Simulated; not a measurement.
# NiLi2F2, r2SCAN: a self-consistent calculation at fixed positions

Program: an electronic-structure code (development build), plane waves with its own PAW datasets. The cell is a known structure type with other elements put in, then strained and with its atoms displaced. It was generated, and needn't be a real material.

## Input

Lengths are in Å, energies in eV and positions fractional. Keys for the starting density, mixing and convergence are left out.

```yaml
crystal:
  lattice:
    - [0.015272, 2.814123, 0.035681]
    - [3.835271, 0.02057, -0.003961]
    - [1.930048, 1.359401, -4.677041]
  atoms:
    - { symbol: Ni, position: [0.988396, 0.459039, 0.033307] }
    - { symbol: Li, position: [0.32904, 0.810087, 0.45855] }
    - { symbol: Li, position: [0.636279, 0.216547, 0.576245] }
    - { symbol: F, position: [0.379898, 0.346762, 0.301089] }
    - { symbol: F, position: [0.618038, 0.668753, 0.739634] }
kpoints:
  mp_grid: { grid: [7, 5, 4], shift: [0.0, 0.5, 0.5] }
magnetization:
  spin_polarized: true
scf:
  occupations: { method: gaussian, width: 0.0172 }
hamiltonian:
  pseudopotentials: { kind: paw }
  xc: r2scan
basis:
  ecutwfc: 500
```

## Result

- Free energy: -7875.5079 eV per cell, -1575.1016 eV per atom (its zero depends on the PAW datasets)
- Energy extrapolated to zero smearing: -7875.5079 eV per cell
- Valence electrons: 38
- k-points at the start of the run: 70
- Spin: collinear
- Total spin moment of the cell: about 1.2 μB

Electrons near each atom are the smooth valence density's integral over a sphere (radii in Å: Ni 1.38, Li 1.40, F 0.96). The spheres may overlap, only waves up to 11 Å⁻¹ are summed, and the values aren't ionic charges. The spin moments are the program's own, from other spheres that don't overlap.

| Atom | Electrons | Spin moment, μB |
|---|---|---|
| Ni 1 | 18.00 | 1.05 |
| Li 2 | 3.80 | 0.00 |
| Li 3 | 4.04 | 0.00 |
| F 4 | 6.87 | 0.05 |
| F 5 | 6.82 | 0.04 |

Long-wave Fourier components of the smooth valence density, as its integral over the cell times exp(-iG·r), in electrons:

| h k l | d, Å | Re | Im |
|---|---|---|---|
| 0 0 1 | 4.692 | 9.01 | -2.54 |
| 0 1 1 | 3.553 | -22.5 | 0.68 |
| 0 1 0 | 3.547 | -18.9 | -3.51 |
| 1 0 0 | 2.714 | 3.48 | 0.70 |
| 1 0 1 | 2.676 | 8.39 | -1.13 |
| 0 1 2 | 2.427 | -5.78 | 0.01 |
| 0 1 -1 | 2.421 | -3.87 | -4.79 |
| 0 0 2 | 2.346 | 4.98 | -3.22 |
| 1 1 1 | 2.280 | -5.35 | -2.75 |
| 1 -1 0 | 2.257 | -5.67 | 2.04 |
| 1 0 -1 | 2.118 | 20.1 | 4.61 |
| 1 1 0 | 2.066 | -10.0 | -3.41 |
| 1 0 2 | 2.066 | 18.3 | -5.70 |
| 1 -1 -1 | 2.051 | -7.99 | 0.55 |

This state isn't known to be the ground state.
